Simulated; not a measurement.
# Ni5Th, r2SCAN: a self-consistent calculation at fixed positions

Program: an electronic-structure code (development build), plane waves with its own PAW datasets. The cell is a known structure type with other elements put in, at an estimated volume. It was generated, and needn't be a real material.

## Input

Lengths are in Å, energies in eV and positions fractional. Keys for the starting density, mixing and convergence are left out.

```yaml
crystal:
  lattice:
    - [2.504218, 4.337428, 0.0]
    - [-2.504218, 4.337428, 0.0]
    - [0.0, 0.0, 4.078664]
  atoms:
    - { symbol: Ni, position: [0.5, 0.5, 0.5] }
    - { symbol: Ni, position: [0.5, 0.0, 0.5] }
    - { symbol: Ni, position: [0.0, 0.5, 0.5] }
    - { symbol: Th, position: [0.0, 0.0, 0.0] }
    - { symbol: Ni, position: [0.3333, 0.3334, 0.0] }
    - { symbol: Ni, position: [0.6666, 0.6667, 0.0] }
kpoints:
  mp_grid: { grid: [4, 4, 5], shift: [0.0, 0.0, 0.5] }
magnetization:
  spin_polarized: false
scf:
  occupations: { method: fermi_dirac }
  lower_state_search: "off"
hamiltonian:
  pseudopotentials: { kind: paw }
  xc: r2scan
basis:
  ecutwfc: 500
```

## Result

- Free energy: -42473.0024 eV per cell, -7078.8337 eV per atom (its zero depends on the PAW datasets)
- Energy extrapolated to zero smearing: -42472.8885 eV per cell
- Valence electrons: 102
- k-points at the start of the run: 21
- Spin: not polarised

Electrons near each atom are the smooth valence density's integral over a sphere (radii in Å: Ni 1.38, Th 1.40). The spheres may overlap, only waves up to 11 Å⁻¹ are summed, and the values aren't ionic charges.

| Atom | Electrons |
|---|---|
| Ni 1 | 17.85 |
| Ni 2 | 17.85 |
| Ni 3 | 17.85 |
| Th 4 | 8.53 |
| Ni 5 | 17.84 |
| Ni 6 | 17.84 |

Long-wave Fourier components of the smooth valence density, as its integral over the cell times exp(-iG·r), in electrons:

| h k l | d, Å | Re | Im |
|---|---|---|---|
| 0 1 0 | 4.337 | -24.6 | 0.00 |
| 1 0 0 | 4.337 | -24.6 | 0.00 |
| 1 1 0 | 4.337 | -24.6 | 0.00 |
| 0 0 1 | 4.079 | -9.07 | 0.00 |
| 0 1 1 | 2.971 | 3.72 | 0.00 |
| 0 1 -1 | 2.971 | 3.72 | 0.00 |
| 1 0 1 | 2.971 | 3.72 | 0.00 |
| 1 0 -1 | 2.971 | 3.72 | 0.00 |
| 1 1 1 | 2.971 | 3.72 | 0.00 |
| 1 1 -1 | 2.971 | 3.72 | 0.00 |
| 1 -1 0 | 2.504 | 14.7 | 0.02 |
| 1 2 0 | 2.504 | 14.7 | -0.01 |
| 2 1 0 | 2.504 | 14.7 | 0.01 |
| 0 2 0 | 2.169 | 23.7 | 0.01 |

This state isn't known to be the ground state.
